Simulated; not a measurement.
# HNaZrGa, ωPBEh: a self-consistent calculation at fixed positions

Program: an electronic-structure code (development build), plane waves with its own PAW datasets. The cell is a known structure type with other elements put in, at an estimated volume. It was generated, and needn't be a real material.

## Input

Lengths are in Å, energies in eV and positions fractional. Keys for the starting density, mixing and convergence are left out.

```yaml
crystal:
  lattice:
    - [2.0189, 3.496836, 0.0]
    - [-2.0189, 3.496836, 0.0]
    - [0.0, 0.0, 4.769794]
  atoms:
    - { symbol: H, position: [0.6667, 0.6666, 0.9067] }
    - { symbol: Na, position: [0.3333, 0.3334, 0.4352] }
    - { symbol: Zr, position: [0.0, 0.0, 0.0] }
    - { symbol: Ga, position: [0.6667, 0.6666, 0.5567] }
kpoints:
  mp_grid: { grid: [3, 3, 2], shift: [0, 0, 0] }
magnetization:
  spin_polarized: false
scf:
  occupations: { method: fermi_dirac, width: 0.0211 }
hamiltonian:
  pseudopotentials: { kind: paw }
  xc: wpbeh
basis:
  ecutwfc: 420
```

## Result

The hybrid ran on the mesh above. Its free energy and density were then corrected to a 5×5×4 mesh, by adding the change that a PBE run showed between the two meshes.

- Free energy: -9468.5984 eV per cell, -2367.1496 eV per atom (its zero depends on the PAW datasets)
- Valence electrons: 35
- k-points at the start of the run: 8
- Spin: not polarised

Electrons near each atom are the smooth valence density's integral over a sphere (radii in Å: H 0.66, Na 1.40, Zr 1.40, Ga 1.40). The spheres may overlap, only waves up to 11 Å⁻¹ are summed, and the values aren't ionic charges.

| Atom | Electrons |
|---|---|
| H 1 | 0.65 |
| Na 2 | 8.80 |
| Zr 3 | 9.70 |
| Ga 4 | 12.10 |

Long-wave Fourier components of the smooth valence density, as its integral over the cell times exp(-iG·r), in electrons:

| h k l | d, Å | Re | Im |
|---|---|---|---|
| 0 0 1 | 4.770 | -8.11 | 1.25 |
| 0 1 0 | 3.497 | -2.03 | 2.98 |
| 1 0 0 | 3.497 | -2.02 | 2.98 |
| 1 1 0 | 3.497 | -2.02 | -2.98 |
| 0 1 1 | 2.820 | 7.01 | -1.92 |
| 0 1 -1 | 2.820 | 17.2 | -1.17 |
| 1 0 1 | 2.820 | 7.00 | -1.92 |
| 1 0 -1 | 2.820 | 17.2 | -1.17 |
| 1 1 1 | 2.820 | 17.2 | 1.17 |
| 1 1 -1 | 2.820 | 7.00 | 1.92 |
| 0 0 2 | 2.385 | 14.6 | -0.28 |
| 1 2 0 | 2.019 | 16.1 | 0.00 |
| 1 -1 0 | 2.019 | 16.1 | 0.00 |
| 2 1 0 | 2.019 | 16.1 | 0.00 |

This state isn't known to be the ground state.
